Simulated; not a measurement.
# B, HSE06: a self-consistent calculation at fixed positions

Program: an electronic-structure code (development build), plane waves with its own PAW datasets. The cell is a known structure type with other elements put in, at an estimated volume. It was generated, and needn't be a real material.

## Input

Lengths are in Å, energies in eV and positions fractional. Keys for the starting density, mixing and convergence are left out.

```yaml
crystal:
  lattice:
    - [-1.127574, 1.127574, 1.127574]
    - [1.127574, -1.127574, 1.127574]
    - [1.127574, 1.127574, -1.127574]
  atoms:
    - { symbol: B, position: [0.0, 0.0, 0.0] }
kpoints:
  mp_grid: { grid: [7, 7, 7], shift: [0, 0, 0] }
magnetization:
  spin_polarized: false
scf:
  occupations: { method: fermi_dirac }
hamiltonian:
  pseudopotentials: { kind: paw }
  xc: hse06
basis:
  ecutwfc: 420
```

## Result

The hybrid ran on the mesh above. Its free energy and density were then corrected to a 11×11×11 mesh, by adding the change that a PBE run showed between the two meshes.

- Free energy: -154.1285 eV per cell, -154.1285 eV per atom (its zero depends on the PAW datasets)
- Valence electrons: 3
- k-points at the start of the run: 20
- Spin: not polarised

Electrons near each atom are the smooth valence density's integral over a sphere (radii in Å: B 1.15). The spheres may overlap, only waves up to 11 Å⁻¹ are summed, and the values aren't ionic charges.

| Atom | Electrons |
|---|---|
| B 1 | 3.35 |

Long-wave Fourier components of the smooth valence density, as its integral over the cell times exp(-iG·r), in electrons:

| h k l | d, Å | Re | Im |
|---|---|---|---|
| 0 0 1 | 1.595 | 0.09 | 0.00 |
| 0 1 0 | 1.595 | 0.09 | 0.00 |
| 0 1 -1 | 1.595 | 0.09 | 0.00 |
| 1 0 0 | 1.595 | 0.09 | 0.00 |
| 1 0 -1 | 1.595 | 0.09 | 0.00 |
| 1 -1 0 | 1.595 | 0.09 | 0.00 |
| 1 1 -1 | 1.128 | -0.07 | 0.00 |
| 1 -1 1 | 1.128 | -0.07 | 0.00 |
| 1 -1 -1 | 1.128 | -0.07 | 0.00 |
| 0 2 -1 | 0.921 | -0.04 | 0.00 |
| 1 1 0 | 0.921 | -0.04 | 0.00 |
| 1 1 -2 | 0.921 | -0.04 | 0.00 |
| 2 0 -1 | 0.921 | -0.04 | 0.00 |
| 0 1 1 | 0.921 | -0.04 | 0.00 |

This state isn't known to be the ground state.
